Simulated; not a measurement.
# Al2Ti2, PBE: a self-consistent calculation at fixed positions

Program: an electronic-structure code (development build), plane waves with its own PAW datasets. The cell is strained, with displaced atoms. It was generated, and needn't be a real material.

## Input

Lengths are in Å, energies in eV and positions fractional. Keys for the starting density, mixing and convergence are left out.

```yaml
crystal:
  lattice:
    - [4.026268, 0.064339, 0.019413]
    - [0.064339, 3.950215, -0.030752]
    - [0.019639, -0.03111, 4.146461]
  atoms:
    - { symbol: Al, position: [0.998107, 0.482917, 0.481929] }
    - { symbol: Al, position: [0.491873, 4.1e-05, 0.496987] }
    - { symbol: Ti, position: [0.0103, 0.016, 0.011932] }
    - { symbol: Ti, position: [0.477094, 0.516723, 0.017788] }
kpoints:
  mp_grid: { grid: [5, 5, 4], shift: [0.0, 0.5, 0.0] }
magnetization:
  spin_polarized: false
scf:
  occupations: { method: fermi_dirac }
  lower_state_search: "off"
hamiltonian:
  pseudopotentials: { kind: paw }
  xc: pbe
basis:
  ecutwfc: 420
```

## Result

- Free energy: -6075.7677 eV per cell, -1518.9419 eV per atom (its zero depends on the PAW datasets)
- Energy extrapolated to zero smearing: -6075.6983 eV per cell
- Valence electrons: 30
- k-points at the start of the run: 51
- Spin: not polarised

Electrons near each atom are the smooth valence density's integral over a sphere (radii in Å: Al 1.40, Ti 1.40). The spheres may overlap, only waves up to 11 Å⁻¹ are summed, and the values aren't ionic charges.

| Atom | Electrons |
|---|---|
| Al 1 | 2.29 |
| Al 2 | 2.28 |
| Ti 3 | 10.97 |
| Ti 4 | 10.97 |

Long-wave Fourier components of the smooth valence density, as its integral over the cell times exp(-iG·r), in electrons:

| h k l | d, Å | Re | Im |
|---|---|---|---|
| 0 0 1 | 4.146 | 15.4 | -1.92 |
| 1 0 0 | 4.024 | 0.08 | -1.94 |
| 0 1 0 | 3.948 | 0.01 | -0.10 |
| 1 0 1 | 2.902 | -0.07 | -1.26 |
| 0 1 -1 | 2.882 | 0.00 | -0.22 |
| 1 0 -1 | 2.873 | 0.24 | -1.66 |
| 1 1 0 | 2.865 | 13.0 | -0.98 |
| 0 1 1 | 2.837 | 0.04 | 0.37 |
| 1 -1 0 | 2.774 | 12.6 | 1.95 |
| 1 1 -1 | 2.362 | 11.7 | 0.36 |
| 1 1 1 | 2.353 | 11.5 | -1.79 |
| 1 -1 1 | 2.325 | 11.4 | 0.56 |
| 1 -1 -1 | 2.287 | 10.8 | 2.59 |
| 0 0 2 | 2.073 | 9.75 | -1.90 |

This state isn't known to be the ground state.
